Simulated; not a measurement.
# FeO5BaMnH2, a composed functional: a self-consistent calculation at fixed positions

Program: an electronic-structure code (development build), plane waves with its own PAW datasets. The cell is a stack of two films. It was generated, and needn't be a real material.

## Input

Lengths are in Å, energies in eV and positions fractional. Keys for the starting density, mixing and convergence are left out.

```yaml
crystal:
  lattice:
    - [3.540098, -0.049357, -0.057387]
    - [0.057708, -4.186915, -0.039426]
    - [-0.115753, 0.068018, 7.086936]
  atoms:
    - { symbol: Fe, position: [0.82764, 0.634469, 0.427608], spin: 4.0 }
    - { symbol: O, position: [0.330174, 0.643074, 0.428995] }
    - { symbol: O, position: [0.844337, 0.650489, 0.151765] }
    - { symbol: O, position: [0.822737, 0.120772, 0.432965] }
    - { symbol: Ba, position: [0.323778, 0.121619, 0.142172] }
    - { symbol: Mn, position: [0.202364, 0.535133, 0.771076], spin: -4.5 }
    - { symbol: O, position: [0.708242, 0.775202, 0.89245] }
    - { symbol: O, position: [0.701009, 0.305804, 0.657335] }
    - { symbol: H, position: [0.705073, 0.995293, 0.890757] }
    - { symbol: H, position: [0.689697, 0.096415, 0.654138] }
kpoints:
  mp_grid: { grid: [5, 4, 3], shift: [0.5, 0.0, 0.5] }
magnetization:
  spin_polarized: true
scf:
  occupations: { method: fermi_dirac, width: 0.0344 }
hamiltonian:
  pseudopotentials: { kind: paw }
  xc: { exchange: { rpbe: 0.49, rpw86: 0.51 }, correlation: lda }
basis:
  ecutwfc: 420
```

## Result

- Free energy: -17434.1263 eV per cell, -1743.4126 eV per atom (its zero depends on the PAW datasets)
- Energy extrapolated to zero smearing: -17434.1218 eV per cell
- Valence electrons: 73
- k-points at the start of the run: 31
- Spin: collinear
- Total spin moment of the cell: about -2.3 μB

Electrons near each atom are the smooth valence density's integral over a sphere (radii in Å: Fe 1.40, O 0.95, Ba 1.40, Mn 1.40, H 0.66). The spheres may overlap, only waves up to 11 Å⁻¹ are summed, and the values aren't ionic charges. The spin moments are the program's own, from other spheres that don't overlap.

| Atom | Electrons | Spin moment, μB |
|---|---|---|
| Fe 1 | 16.75 | 1.82 |
| O 2 | 5.80 | 0.14 |
| O 3 | 5.64 | -0.11 |
| O 4 | 5.63 | 0.12 |
| Ba 5 | 7.49 | 0.00 |
| Mn 6 | 14.05 | -3.89 |
| O 7 | 5.92 | -0.04 |
| O 8 | 5.98 | -0.01 |
| H 9 | 1.23 | 0.00 |
| H 10 | 1.35 | 0.00 |

Long-wave Fourier components of the smooth valence density, as its integral over the cell times exp(-iG·r), in electrons:

| h k l | d, Å | Re | Im |
|---|---|---|---|
| 0 0 1 | 7.083 | -12.1 | 0.92 |
| 0 1 0 | 4.185 | -18.7 | 13.3 |
| 0 1 -1 | 3.632 | 3.73 | 6.50 |
| 0 1 1 | 3.575 | 11.2 | -9.22 |
| 0 0 2 | 3.542 | -0.62 | 11.4 |
| 1 0 0 | 3.538 | 6.39 | 10.8 |
| 1 0 -1 | 3.206 | -11.9 | -7.21 |
| 1 0 1 | 3.125 | 3.72 | -11.4 |
| 1 1 0 | 2.739 | -10.1 | 8.70 |
| 0 1 -2 | 2.728 | 20.4 | 10.3 |
| 0 1 2 | 2.679 | -7.40 | -0.41 |
| 1 -1 0 | 2.666 | -1.65 | -0.30 |
| 1 1 -1 | 2.587 | 3.09 | -5.63 |
| 1 0 -2 | 2.544 | 4.09 | 9.38 |

This state isn't known to be the ground state.
